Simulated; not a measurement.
# CuTm, PBE: a self-consistent calculation at fixed positions

Program: an electronic-structure code (development build), plane waves with its own PAW datasets. The cell is a known structure type with other elements put in, at an estimated volume. It was generated, and needn't be a real material.

## Input

Lengths are in Å, energies in eV and positions fractional. Keys for the starting density, mixing and convergence are left out.

```yaml
crystal:
  lattice:
    - [3.407963, 0.0, 0.0]
    - [0.0, 3.407963, 0.0]
    - [0.0, 0.0, 3.448382]
  atoms:
    - { symbol: Cu, position: [0.0, 0.0, 0.0] }
    - { symbol: Tm, position: [0.5, 0.5, 0.5] }
kpoints:
  mp_grid: { grid: [5, 5, 5], shift: [0.0, 0.0, 0.0] }
magnetization:
  spin_polarized: false
scf:
  occupations: { method: fermi_dirac, width: 0.0513 }
  lower_state_search: "off"
hamiltonian:
  pseudopotentials: { kind: paw }
  xc: pbe
basis:
  ecutwfc: 420
```

## Result

- Free energy: -19536.8209 eV per cell, -9768.4105 eV per atom (its zero depends on the PAW datasets)
- Energy extrapolated to zero smearing: -19536.7494 eV per cell
- Valence electrons: 42
- k-points at the start of the run: 18
- Spin: not polarised

Electrons near each atom are the smooth valence density's integral over a sphere (radii in Å: Cu 1.40, Tm 1.40). The spheres may overlap, only waves up to 11 Å⁻¹ are summed, and the values aren't ionic charges.

| Atom | Electrons |
|---|---|
| Cu 1 | 18.39 |
| Tm 2 | 20.85 |

Long-wave Fourier components of the smooth valence density, as its integral over the cell times exp(-iG·r), in electrons:

| h k l | d, Å | Re | Im |
|---|---|---|---|
| 0 0 1 | 3.448 | -1.51 | 0.00 |
| 0 1 0 | 3.408 | -1.48 | 0.00 |
| 1 0 0 | 3.408 | -1.48 | 0.00 |
| 0 1 1 | 2.424 | 26.7 | 0.00 |
| 0 1 -1 | 2.424 | 26.7 | 0.00 |
| 1 0 1 | 2.424 | 26.7 | 0.00 |
| 1 0 -1 | 2.424 | 26.7 | 0.00 |
| 1 1 0 | 2.410 | 26.6 | 0.00 |
| 1 -1 0 | 2.410 | 26.6 | 0.00 |
| 1 1 1 | 1.975 | -0.37 | 0.00 |
| 1 1 -1 | 1.975 | -0.37 | 0.00 |
| 1 -1 1 | 1.975 | -0.37 | 0.00 |
| 1 -1 -1 | 1.975 | -0.37 | 0.00 |
| 0 0 2 | 1.724 | 19.8 | 0.00 |

This state isn't known to be the ground state.
